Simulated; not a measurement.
# Si2Al2Sr3, PBE: a self-consistent calculation at fixed positions

Program: an electronic-structure code (development build), plane waves with its own PAW datasets. The cell is strained, with displaced atoms. It was generated, and needn't be a real material.

## Input

Lengths are in Å, energies in eV and positions fractional. Keys for the starting density, mixing and convergence are left out.

```yaml
crystal:
  lattice:
    - [0.004041, -0.000508, 4.938683]
    - [4.175334, 0.013785, 0.003409]
    - [2.117807, 9.748186, -2.468637]
  atoms:
    - { symbol: Si, position: [0.3731, 0.635456, 0.72264] }
    - { symbol: Si, position: [0.628826, 0.368221, 0.277357] }
    - { symbol: Al, position: [0.438616, 0.07608, 0.865658] }
    - { symbol: Al, position: [0.571722, 0.928389, 0.133596] }
    - { symbol: Sr, position: [0.003343, 0.508396, 0.997747] }
    - { symbol: Sr, position: [0.188216, 0.815757, 0.367805] }
    - { symbol: Sr, position: [0.811184, 0.191879, 0.629103] }
kpoints:
  mp_grid: { grid: [4, 5, 2], shift: [0.5, 0.5, 0.5] }
magnetization:
  spin_polarized: false
scf:
  occupations: { method: gaussian, width: 0.0226 }
  lower_state_search: "off"
hamiltonian:
  pseudopotentials: { kind: paw }
  xc: pbe
basis:
  ecutwfc: 420
```

## Result

- Free energy: -12982.1390 eV per cell, -1854.5913 eV per atom (its zero depends on the PAW datasets)
- Energy extrapolated to zero smearing: -12982.1390 eV per cell
- Valence electrons: 44
- k-points at the start of the run: 20
- Spin: not polarised

Electrons near each atom are the smooth valence density's integral over a sphere (radii in Å: Si 1.40, Al 1.40, Sr 1.40). The spheres may overlap, only waves up to 11 Å⁻¹ are summed, and the values aren't ionic charges.

| Atom | Electrons |
|---|---|
| Si 1 | 3.21 |
| Si 2 | 3.21 |
| Al 3 | 2.12 |
| Al 4 | 2.11 |
| Sr 5 | 8.02 |
| Sr 6 | 8.02 |
| Sr 7 | 8.02 |

Long-wave Fourier components of the smooth valence density, as its integral over the cell times exp(-iG·r), in electrons:

| h k l | d, Å | Re | Im |
|---|---|---|---|
| 0 0 1 | 9.741 | -1.00 | 0.02 |
| 0 0 2 | 4.870 | 0.71 | 0.18 |
| 1 0 -1 | 4.787 | 6.87 | -0.17 |
| 1 0 0 | 4.787 | 5.69 | -0.02 |
| 0 1 1 | 4.088 | -1.23 | 0.17 |
| 0 1 0 | 4.077 | -2.02 | 0.21 |
| 1 0 -2 | 3.931 | -2.51 | -0.10 |
| 1 0 1 | 3.931 | -2.59 | -0.18 |
| 0 1 2 | 3.523 | -12.2 | 0.14 |
| 0 1 -1 | 3.502 | -12.2 | 0.67 |
| 0 0 3 | 3.247 | 13.4 | 0.44 |
| 1 1 0 | 3.191 | 6.32 | 0.16 |
| 1 -1 -1 | 3.186 | 6.26 | 0.12 |
| 1 0 -3 | 3.059 | 14.1 | -0.55 |

This state isn't known to be the ground state.
